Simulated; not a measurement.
# YbTl, PBE: a self-consistent calculation at fixed positions

Program: an electronic-structure code (development build), plane waves with its own PAW datasets. The cell matches entry 1527557 of the Crystallography Open Database, at 0.989 times its volume per atom.

## Input

Lengths are in Å, energies in eV and positions fractional. Keys for the starting density, mixing and convergence are left out.

```yaml
crystal:
  lattice:
    - [3.812103, 0.0, 0.0]
    - [0.0, 3.812103, 0.0]
    - [0.0, 0.0, 3.812103]
  atoms:
    - { symbol: Yb, position: [0.5, 0.5, 0.5] }
    - { symbol: Tl, position: [0.0, 0.0, 0.0] }
kpoints:
  mp_grid: { grid: [5, 5, 5], shift: [0.5, 0.5, 0.5] }
magnetization:
  spin_polarized: false
scf:
  occupations: { method: fermi_dirac, width: 0.0179 }
  lower_state_search: "off"
hamiltonian:
  pseudopotentials: { kind: paw }
  xc: pbe
basis:
  ecutwfc: 420
```

## Result

- Free energy: -25240.0198 eV per cell, -12620.0099 eV per atom (its zero depends on the PAW datasets)
- Energy extrapolated to zero smearing: -25240.0175 eV per cell
- Valence electrons: 37
- k-points at the start of the run: 10
- Spin: not polarised

Electrons near each atom are the smooth valence density's integral over a sphere (radii in Å: Yb 1.40, Tl 1.40). The spheres may overlap, only waves up to 11 Å⁻¹ are summed, and the values aren't ionic charges.

| Atom | Electrons |
|---|---|
| Yb 1 | 22.01 |
| Tl 2 | 11.39 |

Long-wave Fourier components of the smooth valence density, as its integral over the cell times exp(-iG·r), in electrons:

| h k l | d, Å | Re | Im |
|---|---|---|---|
| 0 0 1 | 3.812 | -9.89 | 0.00 |
| 0 1 0 | 3.812 | -9.89 | 0.00 |
| 1 0 0 | 3.812 | -9.89 | 0.00 |
| 0 1 1 | 2.696 | 21.4 | 0.00 |
| 0 1 -1 | 2.696 | 21.4 | 0.00 |
| 1 0 1 | 2.696 | 21.4 | 0.00 |
| 1 0 -1 | 2.696 | 21.4 | 0.00 |
| 1 1 0 | 2.696 | 21.4 | 0.00 |
| 1 -1 0 | 2.696 | 21.4 | 0.00 |
| 1 1 1 | 2.201 | -8.76 | 0.00 |
| 1 1 -1 | 2.201 | -8.76 | 0.00 |
| 1 -1 1 | 2.201 | -8.76 | 0.00 |
| 1 -1 -1 | 2.201 | -8.76 | 0.00 |
| 0 0 2 | 1.906 | 14.7 | 0.00 |

This state isn't known to be the ground state.
